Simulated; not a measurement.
# ScNi4Sb, r2SCAN: a self-consistent calculation at fixed positions

Program: an electronic-structure code (development build), plane waves with its own PAW datasets. The cell is a known structure type with other elements put in, then strained and with its atoms displaced. It was generated, and needn't be a real material.

## Input

Lengths are in Å, energies in eV and positions fractional. Keys for the starting density, mixing and convergence are left out.

```yaml
crystal:
  lattice:
    - [0.013598, 3.583576, 3.572723]
    - [3.569167, 0.004679, 3.581641]
    - [3.576067, 3.599394, -0.00222]
  atoms:
    - { symbol: Sc, position: [0.014924, 0.007363, 0.984432] }
    - { symbol: Ni, position: [0.632582, 0.64513, 0.595263] }
    - { symbol: Ni, position: [0.140206, 0.581645, 0.655637] }
    - { symbol: Ni, position: [0.672533, 0.618085, 0.115513] }
    - { symbol: Ni, position: [0.633527, 0.132296, 0.601492] }
    - { symbol: Sb, position: [0.232737, 0.255668, 0.265834] }
kpoints:
  mp_grid: { grid: [5, 4, 4], shift: [0.0, 0.0, 0.0] }
magnetization:
  spin_polarized: false
scf:
  occupations: { method: tetrahedron }
  lower_state_search: "off"
hamiltonian:
  pseudopotentials: { kind: paw }
  xc: r2scan
basis:
  ecutwfc: 500
```

## Result

- Free energy: -32022.0258 eV per cell, -5337.0043 eV per atom (its zero depends on the PAW datasets)
- Valence electrons: 98
- k-points at the start of the run: 42
- Spin: not polarised

Electrons near each atom are the smooth valence density's integral over a sphere (radii in Å: Sc 1.40, Ni 1.38, Sb 1.40). The spheres may overlap, only waves up to 11 Å⁻¹ are summed, and the values aren't ionic charges.

| Atom | Electrons |
|---|---|
| Sc 1 | 9.44 |
| Ni 2 | 17.71 |
| Ni 3 | 17.74 |
| Ni 4 | 17.73 |
| Ni 5 | 17.71 |
| Sb 6 | 13.07 |

Long-wave Fourier components of the smooth valence density, as its integral over the cell times exp(-iG·r), in electrons:

| h k l | d, Å | Re | Im |
|---|---|---|---|
| 0 0 1 | 4.141 | -15.5 | 10.3 |
| 1 1 1 | 4.137 | -15.3 | -9.06 |
| 0 1 0 | 4.130 | -16.4 | 7.45 |
| 1 0 0 | 4.116 | -9.02 | 13.0 |
| 1 0 1 | 3.589 | 8.20 | -0.87 |
| 1 1 0 | 3.578 | -10.4 | -1.35 |
| 0 1 1 | 3.566 | -3.80 | 1.65 |
| 0 1 -1 | 2.538 | 11.1 | 4.06 |
| 1 1 2 | 2.537 | 12.7 | -1.58 |
| 2 1 1 | 2.530 | 11.4 | -4.28 |
| 1 2 1 | 2.528 | 12.4 | 1.72 |
| 1 0 -1 | 2.523 | 12.9 | -1.68 |
| 1 -1 0 | 2.522 | 12.9 | 2.19 |
| 1 0 2 | 2.167 | 14.3 | 29.4 |

This state isn't known to be the ground state.
